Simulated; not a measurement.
# Rh3Pb, PBE: a self-consistent calculation at fixed positions

Program: an electronic-structure code (development build), plane waves with its own PAW datasets. The cell is a known structure type with other elements put in, then strained and with its atoms displaced. It was generated, and needn't be a real material.

## Input

Lengths are in Å, energies in eV and positions fractional. Keys for the starting density, mixing and convergence are left out.

```yaml
crystal:
  lattice:
    - [4.241339, 0.001169, -0.000324]
    - [0.001169, 4.249419, -0.003569]
    - [-0.000324, -0.003569, 4.260658]
  atoms:
    - { symbol: Rh, position: [0.989429, 0.516534, 0.517078] }
    - { symbol: Rh, position: [0.470166, 0.992079, 0.463102] }
    - { symbol: Rh, position: [0.508672, 0.481232, 0.967425] }
    - { symbol: Pb, position: [0.999693, 0.990464, 0.002961] }
kpoints:
  mp_grid: { grid: [4, 4, 4], shift: [0.5, 0.5, 0.0] }
magnetization:
  spin_polarized: false
scf:
  occupations: { method: fermi_dirac }
  lower_state_search: "off"
hamiltonian:
  pseudopotentials: { kind: paw }
  xc: pbe
basis:
  ecutwfc: 420
```

## Result

- Free energy: -31113.8704 eV per cell, -7778.4676 eV per atom (its zero depends on the PAW datasets)
- Energy extrapolated to zero smearing: -31113.7627 eV per cell
- Valence electrons: 65
- k-points at the start of the run: 32
- Spin: not polarised

Electrons near each atom are the smooth valence density's integral over a sphere (radii in Å: Rh 1.40, Pb 1.40). The spheres may overlap, only waves up to 11 Å⁻¹ are summed, and the values aren't ionic charges.

| Atom | Electrons |
|---|---|
| Rh 1 | 15.96 |
| Rh 2 | 15.96 |
| Rh 3 | 15.95 |
| Pb 4 | 12.04 |

Long-wave Fourier components of the smooth valence density, as its integral over the cell times exp(-iG·r), in electrons:

| h k l | d, Å | Re | Im |
|---|---|---|---|
| 0 0 1 | 4.261 | -3.29 | 0.89 |
| 0 1 0 | 4.249 | -3.31 | 1.08 |
| 1 0 0 | 4.241 | -3.22 | -0.86 |
| 0 1 -1 | 3.011 | -3.02 | 3.50 |
| 0 1 1 | 3.006 | -2.48 | -8.34 |
| 1 0 -1 | 3.006 | -2.71 | 0.57 |
| 1 0 1 | 3.006 | -4.02 | 3.11 |
| 1 1 0 | 3.003 | -2.95 | -0.98 |
| 1 -1 0 | 3.001 | -3.13 | -5.58 |
| 1 1 -1 | 2.456 | 32.0 | -0.10 |
| 1 -1 1 | 2.455 | 31.5 | 3.55 |
| 1 1 1 | 2.453 | 30.7 | 5.26 |
| 1 -1 -1 | 2.452 | 31.1 | -1.87 |
| 0 0 2 | 2.130 | 25.2 | 4.48 |

This state isn't known to be the ground state.
